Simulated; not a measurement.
# CrGe7O16, PBE: a self-consistent calculation at fixed positions

Program: an electronic-structure code (development build), plane waves with its own PAW datasets. The cell is a crystal's, with a point defect. It was generated, and needn't be a real material.

## Input

Lengths are in Å, energies in eV and positions fractional. Keys for the starting density, mixing and convergence are left out.

```yaml
crystal:
  lattice:
    - [4.36919815, 4.36919815, 0.0]
    - [-4.36919815, 4.36919815, 0.0]
    - [0.0, 0.0, 5.76734156]
  atoms:
    - { symbol: Cr, position: [0.0, 0.0, 0.0], spin: 2.0 }
    - { symbol: Ge, position: [0.0, 0.0, 0.5] }
    - { symbol: Ge, position: [0.5, 0.5, 0.0] }
    - { symbol: Ge, position: [0.5, 0.5, 0.5] }
    - { symbol: Ge, position: [0.5, 0.0, 0.25] }
    - { symbol: Ge, position: [0.5, 0.0, 0.75] }
    - { symbol: Ge, position: [0.0, 0.5, 0.25] }
    - { symbol: Ge, position: [0.0, 0.5, 0.75] }
    - { symbol: O, position: [0.304, 0.0, 0.0] }
    - { symbol: O, position: [0.304, 0.0, 0.5] }
    - { symbol: O, position: [0.804, 0.5, 0.0] }
    - { symbol: O, position: [0.804, 0.5, 0.5] }
    - { symbol: O, position: [0.696, 0.0, 0.0] }
    - { symbol: O, position: [0.696, 0.0, 0.5] }
    - { symbol: O, position: [0.196, 0.5, 0.0] }
    - { symbol: O, position: [0.196, 0.5, 0.5] }
    - { symbol: O, position: [0.5, 0.696, 0.25] }
    - { symbol: O, position: [0.5, 0.696, 0.75] }
    - { symbol: O, position: [0.0, 0.196, 0.25] }
    - { symbol: O, position: [0.0, 0.196, 0.75] }
    - { symbol: O, position: [0.5, 0.304, 0.25] }
    - { symbol: O, position: [0.5, 0.304, 0.75] }
    - { symbol: O, position: [0.0, 0.804, 0.25] }
    - { symbol: O, position: [0.0, 0.804, 0.75] }
kpoints:
  mp_grid: { grid: [3, 3, 3], shift: [0.5, 0.5, 0.0] }
magnetization:
  spin_polarized: true
scf:
  occupations: { method: gaussian, width: 0.0446 }
hamiltonian:
  pseudopotentials: { kind: paw }
  xc: pbe
basis:
  ecutwfc: 420
```

## Result

- Free energy: -42520.1606 eV per cell, -1771.6734 eV per atom (its zero depends on the PAW datasets)
- Energy extrapolated to zero smearing: -42520.1601 eV per cell
- Valence electrons: 208
- k-points at the start of the run: 8
- Spin: collinear

Electrons near each atom are the smooth valence density's integral over a sphere (radii in Å: Cr 1.40, Ge 1.40, O 0.95). The spheres may overlap, only waves up to 11 Å⁻¹ are summed, and the values aren't ionic charges. The spin moments are the program's own, from other spheres that don't overlap.

| Atom | Electrons | Spin moment, μB |
|---|---|---|
| Cr 1 | 14.95 | 1.59 |
| Ge 2 | 14.57 | 0.01 |
| Ge 3 | 14.55 | 0.00 |
| Ge 4 | 14.58 | 0.00 |
| Ge 5 | 14.57 | 0.00 |
| Ge 6 | 14.57 | 0.00 |
| Ge 7 | 14.57 | 0.00 |
| Ge 8 | 14.57 | 0.00 |
| O 9 | 5.82 | -0.03 |
| O 10 | 5.85 | 0.01 |
| O 11 | 5.84 | 0.00 |
| O 12 | 5.84 | 0.00 |
| O 13 | 5.82 | -0.03 |
| O 14 | 5.85 | 0.01 |
| O 15 | 5.84 | 0.00 |
| O 16 | 5.84 | 0.00 |
| O 17 | 5.84 | 0.00 |
| O 18 | 5.84 | 0.00 |
| O 19 | 5.83 | 0.01 |
| O 20 | 5.83 | 0.01 |
| O 21 | 5.84 | 0.00 |
| O 22 | 5.84 | 0.00 |
| O 23 | 5.83 | 0.01 |
| O 24 | 5.83 | 0.01 |

Long-wave Fourier components of the smooth valence density, as its integral over the cell times exp(-iG·r), in electrons:

| h k l | d, Å | Re | Im |
|---|---|---|---|
| 0 1 0 | 6.179 | -0.02 | 0.00 |
| 1 0 0 | 6.179 | 0.03 | 0.00 |
| 0 0 1 | 5.767 | -0.04 | 0.00 |
| 1 1 0 | 4.369 | -0.07 | 0.00 |
| 1 -1 0 | 4.369 | -0.07 | 0.00 |
| 0 1 1 | 4.216 | -0.12 | 0.00 |
| 0 1 -1 | 4.216 | -0.12 | 0.00 |
| 1 0 1 | 4.216 | -0.08 | 0.00 |
| 1 0 -1 | 4.216 | -0.08 | 0.00 |
| 1 1 1 | 3.483 | -0.16 | 0.00 |
| 1 1 -1 | 3.483 | -0.16 | 0.00 |
| 1 -1 1 | 3.483 | -0.16 | 0.00 |
| 1 -1 -1 | 3.483 | -0.16 | 0.00 |
| 0 2 0 | 3.090 | 84.4 | 0.00 |

This state isn't known to be the ground state.
